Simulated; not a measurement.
# Sn2Rh4, r2SCAN: a self-consistent calculation at fixed positions

Program: an electronic-structure code (development build), plane waves with its own PAW datasets. The cell is a known structure type with other elements put in, at an estimated volume. It was generated, and needn't be a real material.

## Input

Lengths are in Å, energies in eV and positions fractional. Keys for the starting density, mixing and convergence are left out.

```yaml
crystal:
  lattice:
    - [0.0, 3.697282, 3.697282]
    - [3.697282, 0.0, 3.697282]
    - [3.697282, 3.697282, 0.0]
  atoms:
    - { symbol: Sn, position: [0.0, 0.0, 0.0] }
    - { symbol: Sn, position: [0.25, 0.25, 0.25] }
    - { symbol: Rh, position: [0.625, 0.625, 0.625] }
    - { symbol: Rh, position: [0.125, 0.625, 0.625] }
    - { symbol: Rh, position: [0.625, 0.625, 0.125] }
    - { symbol: Rh, position: [0.625, 0.125, 0.625] }
kpoints:
  mp_grid: { grid: [4, 4, 4], shift: [0.0, 0.0, 0.0] }
magnetization:
  spin_polarized: false
scf:
  occupations: { method: fermi_dirac, width: 0.041 }
  lower_state_search: "off"
hamiltonian:
  pseudopotentials: { kind: paw }
  xc: r2scan
basis:
  ecutwfc: 500
```

## Result

- Free energy: -37737.7237 eV per cell, -6289.6206 eV per atom (its zero depends on the PAW datasets)
- Energy extrapolated to zero smearing: -37737.6941 eV per cell
- Valence electrons: 96
- k-points at the start of the run: 8
- Spin: not polarised

Electrons near each atom are the smooth valence density's integral over a sphere (radii in Å: Sn 1.40, Rh 1.40). The spheres may overlap, only waves up to 11 Å⁻¹ are summed, and the values aren't ionic charges.

| Atom | Electrons |
|---|---|
| Sn 1 | 12.17 |
| Sn 2 | 12.17 |
| Rh 3 | 16.42 |
| Rh 4 | 16.42 |
| Rh 5 | 16.42 |
| Rh 6 | 16.42 |

Long-wave Fourier components of the smooth valence density, as the integral over the cell of the density times exp(-iG·r), in electrons:

| h k l | d, Å | Re | Im |
|---|---|---|---|
| 0 0 1 | 4.269 | -8.59 | 8.59 |
| 0 1 0 | 4.269 | -8.59 | 8.59 |
| 1 0 0 | 4.269 | -8.59 | 8.59 |
| 1 1 1 | 4.269 | -8.59 | -8.59 |
| 0 1 -1 | 2.614 | 14.2 | 0.00 |
| 1 0 -1 | 2.614 | 14.2 | 0.00 |
| 1 1 2 | 2.614 | 14.2 | 0.00 |
| 1 2 1 | 2.614 | 14.2 | 0.00 |
| 1 -1 0 | 2.614 | 14.2 | 0.00 |
| 2 1 1 | 2.614 | 14.2 | 0.00 |
| 0 1 2 | 2.229 | 17.1 | 17.1 |
| 0 2 1 | 2.229 | 17.1 | 17.1 |
| 1 0 2 | 2.229 | 17.1 | 17.1 |
| 1 1 -1 | 2.229 | 17.1 | -17.1 |

This state isn't known to be the ground state.
